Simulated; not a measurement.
# Li4H4Pd, PBEsol: a self-consistent calculation at fixed positions

Program: an electronic-structure code (development build), plane waves with its own PAW datasets. The cell is a known structure type with other elements put in, then strained and with its atoms displaced. It was generated, and needn't be a real material.

## Input

Lengths are in Å, energies in eV and positions fractional. Keys for the starting density, mixing and convergence are left out.

```yaml
crystal:
  lattice:
    - [-0.095803, -0.18734, 4.143218]
    - [3.024248, -3.228463, 2.142137]
    - [3.260839, 3.369252, -2.289766]
  atoms:
    - { symbol: Li, position: [0.193776, 0.152948, 0.586314] }
    - { symbol: Li, position: [0.358239, 0.401053, 0.160072] }
    - { symbol: Li, position: [0.807843, 0.778798, 0.385467] }
    - { symbol: Li, position: [0.647954, 0.606466, 0.858102] }
    - { symbol: H, position: [0.253181, 0.85463, 0.347138] }
    - { symbol: H, position: [0.087117, 0.591506, 0.778798] }
    - { symbol: H, position: [0.690959, 0.25082, 0.590827] }
    - { symbol: H, position: [0.935314, 0.349125, 0.209116] }
    - { symbol: Pd, position: [0.052632, 0.990064, 0.026552] }
kpoints:
  mp_grid: { grid: [5, 4, 4], shift: [0.5, 0.5, 0.5] }
magnetization:
  spin_polarized: false
scf:
  occupations: { method: fermi_dirac }
  lower_state_search: "off"
hamiltonian:
  pseudopotentials: { kind: paw }
  xc: pbesol
basis:
  ecutwfc: 420
```

## Result

- Free energy: -7783.7909 eV per cell, -864.8657 eV per atom (its zero depends on the PAW datasets)
- Energy extrapolated to zero smearing: -7783.7660 eV per cell
- Valence electrons: 34
- k-points at the start of the run: 40
- Spin: not polarised

Electrons near each atom are the smooth valence density's integral over a sphere (radii in Å: Li 1.40, H 0.66, Pd 1.40). The spheres may overlap, only waves up to 11 Å⁻¹ are summed, and the values aren't ionic charges.

| Atom | Electrons |
|---|---|
| Li 1 | 2.96 |
| Li 2 | 2.90 |
| Li 3 | 2.83 |
| Li 4 | 2.88 |
| H 5 | 0.71 |
| H 6 | 0.61 |
| H 7 | 0.59 |
| H 8 | 0.65 |
| Pd 9 | 17.44 |

Long-wave Fourier components of the smooth valence density, as its integral over the cell times exp(-iG·r), in electrons:

| h k l | d, Å | Re | Im |
|---|---|---|---|
| 0 0 1 | 4.572 | 12.7 | -3.19 |
| 0 1 0 | 4.387 | 11.9 | 0.94 |
| 1 1 -1 | 3.616 | 11.5 | -1.04 |
| 1 0 -1 | 3.520 | 11.5 | -1.78 |
| 1 1 0 | 3.381 | 10.2 | -4.25 |
| 1 0 0 | 3.335 | 11.8 | -4.18 |
| 0 1 -1 | 3.193 | 8.30 | 3.23 |
| 0 1 1 | 3.138 | 8.67 | -1.06 |
| 1 1 -2 | 2.490 | 8.35 | 0.80 |
| 1 0 -2 | 2.446 | 13.7 | 0.18 |
| 1 2 -1 | 2.382 | 13.6 | 1.13 |
| 1 -1 -1 | 2.301 | 7.56 | -0.70 |
| 1 2 0 | 2.301 | 8.17 | -3.67 |
| 0 0 2 | 2.286 | 7.40 | -2.73 |

This state isn't known to be the ground state.
